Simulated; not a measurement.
# K2As2Sn2, a composed functional: a self-consistent calculation at fixed positions

Program: an electronic-structure code (development build), plane waves with its own PAW datasets. The cell is disordered. It was generated, and needn't be a real material.

## Input

Lengths are in Å, energies in eV and positions fractional. Keys for the starting density, mixing and convergence are left out.

```yaml
crystal:
  lattice:
    - [7.107327, 0.38275, -0.708143]
    - [0.051931, 5.711465, 3.143877]
    - [0.144853, -1.087534, 4.632663]
  atoms:
    - { symbol: K, position: [0.78839, 0.442178, 0.503234] }
    - { symbol: K, position: [0.284569, 0.672718, 0.355941] }
    - { symbol: As, position: [0.467434, 0.352643, 0.99607] }
    - { symbol: As, position: [0.979115, 0.828599, 0.76462] }
    - { symbol: Sn, position: [0.612436, 0.955092, 0.907277] }
    - { symbol: Sn, position: [0.159727, 0.171299, 0.348123] }
kpoints:
  mp_grid: { grid: [3, 3, 4], shift: [0.5, 0.5, 0.0] }
magnetization:
  spin_polarized: false
scf:
  occupations: { method: fermi_dirac }
  lower_state_search: "off"
hamiltonian:
  pseudopotentials: { kind: paw }
  xc: { exchange: r2scan, correlation: pbe }
basis:
  ecutwfc: 500
```

## Result

- Free energy: -24888.8378 eV per cell, -4148.1396 eV per atom (its zero depends on the PAW datasets)
- Energy extrapolated to zero smearing: -24888.8107 eV per cell
- Valence electrons: 76
- k-points at the start of the run: 19
- Spin: not polarised

Electrons near each atom are the smooth valence density's integral over a sphere (radii in Å: K 1.40, As 1.40, Sn 1.40). The spheres may overlap, only waves up to 11 Å⁻¹ are summed, and the values aren't ionic charges.

| Atom | Electrons |
|---|---|
| K 1 | 7.84 |
| K 2 | 7.86 |
| As 3 | 13.84 |
| As 4 | 13.82 |
| Sn 5 | 11.97 |
| Sn 6 | 11.98 |

Long-wave Fourier components of the smooth valence density, as the integral over the cell of the density times exp(-iG·r), in electrons:

| h k l | d, Å | Re | Im |
|---|---|---|---|
| 1 0 0 | 7.128 | -2.37 | -3.47 |
| 0 1 0 | 6.276 | 4.91 | -2.14 |
| 1 1 0 | 4.780 | 2.08 | 13.4 |
| 1 -1 0 | 4.643 | 12.6 | -9.89 |
| 0 0 1 | 4.569 | 5.64 | 4.78 |
| 0 1 1 | 4.287 | -8.39 | 7.03 |
| 1 0 -1 | 4.001 | -3.94 | 1.67 |
| 1 -1 -1 | 3.772 | -3.30 | 0.52 |
| 1 0 1 | 3.709 | -35.8 | 9.23 |
| 1 1 1 | 3.583 | -21.5 | 22.4 |
| 2 0 0 | 3.564 | 8.31 | -5.02 |
| 0 1 -1 | 3.294 | 18.3 | -10.2 |
| 2 1 0 | 3.139 | 0.61 | -13.8 |
| 0 2 0 | 3.138 | -5.24 | 15.4 |

This state isn't known to be the ground state.
